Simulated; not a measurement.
# KS2Cr, a composed functional: a self-consistent calculation at fixed positions

Program: an electronic-structure code (development build), plane waves with its own PAW datasets. The cell is a known structure type with other elements put in, at an estimated volume. It was generated, and needn't be a real material.

## Input

Lengths are in Å, energies in eV and positions fractional. Keys for the starting density, mixing and convergence are left out.

```yaml
crystal:
  lattice:
    - [3.796562, 0.0, 0.0]
    - [-1.898281, 3.287926, 0.0]
    - [-1.898281, 1.095975, 6.979346]
  atoms:
    - { symbol: K, position: [0.5, 0.5, 0.5] }
    - { symbol: S, position: [0.263, 0.737, 0.789] }
    - { symbol: S, position: [0.737, 0.263, 0.211] }
    - { symbol: Cr, position: [0.0, 0.0, 0.0] }
kpoints:
  mp_grid: { grid: [6, 6, 3], shift: [0.0, 0.0, 0.5] }
magnetization:
  spin_polarized: false
scf:
  occupations: { method: fermi_dirac }
  lower_state_search: "off"
hamiltonian:
  pseudopotentials: { kind: paw }
  xc: { exchange: slater, correlation: pbe }
basis:
  ecutwfc: 420
```

## Result

- Free energy: -6480.0903 eV per cell, -1620.0226 eV per atom (its zero depends on the PAW datasets)
- Energy extrapolated to zero smearing: -6479.9660 eV per cell
- Valence electrons: 35
- k-points at the start of the run: 34
- Spin: not polarised

Electrons near each atom are the smooth valence density's integral over a sphere (radii in Å: K 1.40, S 1.32, Cr 1.40). The spheres may overlap, only waves up to 11 Å⁻¹ are summed, and the values aren't ionic charges.

| Atom | Electrons |
|---|---|
| K 1 | 7.92 |
| S 2 | 5.14 |
| S 3 | 5.14 |
| Cr 4 | 12.84 |

Long-wave Fourier components of the smooth valence density, as its integral over the cell times exp(-iG·r), in electrons:

| h k l | d, Å | Re | Im |
|---|---|---|---|
| 0 0 1 | 6.979 | 7.47 | 0.00 |
| 0 0 2 | 3.490 | 10.0 | 0.00 |
| 0 1 0 | 3.248 | 3.85 | 0.00 |
| 1 -1 -1 | 3.248 | 3.85 | 0.00 |
| 1 0 0 | 3.248 | 3.85 | 0.00 |
| 0 1 1 | 3.137 | 9.29 | 0.00 |
| 1 0 -1 | 3.137 | 9.29 | 0.00 |
| 1 -1 0 | 3.137 | 9.29 | 0.00 |
| 0 1 -1 | 2.784 | 17.6 | 0.00 |
| 1 0 1 | 2.784 | 17.6 | 0.00 |
| 1 -1 -2 | 2.784 | 17.6 | 0.00 |
| 0 1 2 | 2.586 | 2.55 | 0.00 |
| 1 -1 1 | 2.586 | 2.55 | 0.00 |
| 1 0 -2 | 2.586 | 2.55 | 0.00 |

This state isn't known to be the ground state.
